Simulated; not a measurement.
# S8Tl4Au2P2, a composed functional: a self-consistent calculation at fixed positions

Program: an electronic-structure code (development build), plane waves with its own PAW datasets. The cell is a crystal's, with a point defect. It was generated, and needn't be a real material.

## Input

Lengths are in Å, energies in eV and positions fractional. Keys for the starting density, mixing and convergence are left out.

```yaml
crystal:
  lattice:
    - [6.275786, -0.025413, -0.020374]
    - [-0.026239, 6.54008, 0.012604]
    - [-0.62713, 0.019758, 8.947493]
  atoms:
    - { symbol: S, position: [0.877012, 0.507803, 0.242402] }
    - { symbol: S, position: [0.120464, 0.986645, 0.766719] }
    - { symbol: S, position: [0.103884, 0.519079, 0.776694] }
    - { symbol: S, position: [0.889603, 0.012696, 0.230189] }
    - { symbol: Tl, position: [0.439744, 0.251825, 0.149806] }
    - { symbol: Tl, position: [0.58577, 0.759088, 0.853694] }
    - { symbol: S, position: [0.305315, 0.267313, 0.511853] }
    - { symbol: S, position: [0.685596, 0.73717, 0.473708] }
    - { symbol: Tl, position: [0.984845, 0.492139, 0.005026] }
    - { symbol: Au, position: [0.999623, 0.99304, 0.99431] }
    - { symbol: P, position: [0.264712, 0.231006, 0.739305] }
    - { symbol: P, position: [0.709655, 0.752708, 0.257978] }
    - { symbol: Au, position: [0.787649, 0.248151, 0.528706] }
    - { symbol: Tl, position: [0.213965, 0.750619, 0.430183] }
    - { symbol: S, position: [0.567081, 0.248904, 0.844716] }
    - { symbol: S, position: [0.448492, 0.785223, 0.164804] }
kpoints:
  mp_grid: { grid: [3, 3, 2], shift: [0.0, 0.5, 0.0] }
magnetization:
  spin_polarized: false
scf:
  occupations: { method: methfessel_paxton, width: 0.0129 }
  lower_state_search: "off"
hamiltonian:
  pseudopotentials: { kind: paw }
  xc: { exchange: r2scan, correlation: pbesol }
basis:
  ecutwfc: 500
```

## Result

- Free energy: -81037.8397 eV per cell, -5064.8650 eV per atom (its zero depends on the PAW datasets)
- Energy extrapolated to zero smearing: -81037.8397 eV per cell
- Valence electrons: 148
- k-points at the start of the run: 10
- Spin: not polarised

Electrons near each atom are the smooth valence density's integral over a sphere (radii in Å: S 1.32, Tl 1.40, Au 1.40, P 1.39). The spheres may overlap, only waves up to 11 Å⁻¹ are summed, and the values aren't ionic charges.

| Atom | Electrons |
|---|---|
| S 1 | 5.75 |
| S 2 | 5.88 |
| S 3 | 5.51 |
| S 4 | 5.62 |
| Tl 5 | 11.18 |
| Tl 6 | 11.18 |
| S 7 | 5.35 |
| S 8 | 5.56 |
| Tl 9 | 11.56 |
| Au 10 | 18.07 |
| P 11 | 5.70 |
| P 12 | 6.47 |
| Au 13 | 17.59 |
| Tl 14 | 11.20 |
| S 15 | 5.45 |
| S 16 | 5.83 |

Long-wave Fourier components of the smooth valence density, as the integral over the cell of the density times exp(-iG·r), in electrons:

| h k l | d, Å | Re | Im |
|---|---|---|---|
| 0 0 1 | 8.945 | 12.3 | -2.44 |
| 0 1 0 | 6.540 | 7.48 | -5.03 |
| 1 0 0 | 6.259 | 15.2 | 8.95 |
| 1 0 -1 | 5.314 | 7.20 | -5.96 |
| 0 1 1 | 5.289 | 12.7 | 7.84 |
| 0 1 -1 | 5.270 | 1.97 | 5.78 |
| 1 0 1 | 4.961 | 12.0 | -2.48 |
| 1 -1 0 | 4.539 | -0.92 | -0.69 |
| 1 1 0 | 4.504 | 10.4 | -2.19 |
| 0 0 2 | 4.473 | 22.0 | 4.26 |
| 1 -1 -1 | 4.142 | 28.7 | -4.80 |
| 1 1 -1 | 4.106 | -19.2 | 2.28 |
| 1 -1 1 | 3.960 | 15.6 | -1.36 |
| 1 1 1 | 3.945 | -6.54 | 1.22 |

This state isn't known to be the ground state.
